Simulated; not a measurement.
# Ru3B2Th, PBE: a self-consistent calculation at fixed positions

Program: an electronic-structure code (development build), plane waves with its own PAW datasets. The cell matches entry 4331431 of the Crystallography Open Database, at 1.022 times its volume per atom.

## Input

Lengths are in Å, energies in eV and positions fractional. Keys for the starting density, mixing and convergence are left out.

```yaml
crystal:
  lattice:
    - [5.569132, 0.0, 0.0]
    - [-2.784566, 4.823012, 0.0]
    - [0.0, 0.0, 3.092843]
  atoms:
    - { symbol: Ru, position: [0.5, 0.0, 0.5] }
    - { symbol: Ru, position: [0.5, 0.5, 0.5] }
    - { symbol: Ru, position: [0.0, 0.5, 0.5] }
    - { symbol: B, position: [0.3333, 0.6667, 0.0] }
    - { symbol: B, position: [0.6666, 0.3333, 0.0] }
    - { symbol: Th, position: [0.0, 0.0, 0.0] }
kpoints:
  mp_grid: { grid: [4, 4, 6], shift: [0.0, 0.0, 0.0] }
magnetization:
  spin_polarized: false
scf:
  occupations: { method: fermi_dirac }
  lower_state_search: "off"
hamiltonian:
  pseudopotentials: { kind: paw }
  xc: pbe
basis:
  ecutwfc: 420
```

## Result

- Free energy: -31184.6242 eV per cell, -5197.4374 eV per atom (its zero depends on the PAW datasets)
- Energy extrapolated to zero smearing: -31184.5524 eV per cell
- Valence electrons: 66
- k-points at the start of the run: 28
- Spin: not polarised

Electrons near each atom are the smooth valence density's integral over a sphere (radii in Å: Ru 1.40, B 1.15, Th 1.40). The spheres may overlap, only waves up to 11 Å⁻¹ are summed, and the values aren't ionic charges.

| Atom | Electrons |
|---|---|
| Ru 1 | 15.46 |
| Ru 2 | 15.46 |
| Ru 3 | 15.46 |
| B 4 | 3.04 |
| B 5 | 3.04 |
| Th 6 | 8.69 |

Long-wave Fourier components of the smooth valence density, as its integral over the cell times exp(-iG·r), in electrons:

| h k l | d, Å | Re | Im |
|---|---|---|---|
| 0 1 0 | 4.823 | -7.70 | 0.00 |
| 1 0 0 | 4.823 | -7.70 | 0.00 |
| 1 -1 0 | 4.823 | -7.70 | 0.00 |
| 0 0 1 | 3.093 | -22.9 | 0.00 |
| 1 1 0 | 2.785 | -3.50 | 0.00 |
| 1 -2 0 | 2.785 | -3.50 | 0.00 |
| 2 -1 0 | 2.785 | -3.50 | 0.00 |
| 0 1 1 | 2.603 | 9.98 | 0.00 |
| 0 1 -1 | 2.603 | 9.98 | 0.00 |
| 1 0 1 | 2.603 | 9.98 | 0.00 |
| 1 0 -1 | 2.603 | 9.98 | 0.00 |
| 1 -1 1 | 2.603 | 9.98 | 0.00 |
| 1 -1 -1 | 2.603 | 9.98 | 0.00 |
| 0 2 0 | 2.412 | 24.0 | 0.00 |

This state isn't known to be the ground state.
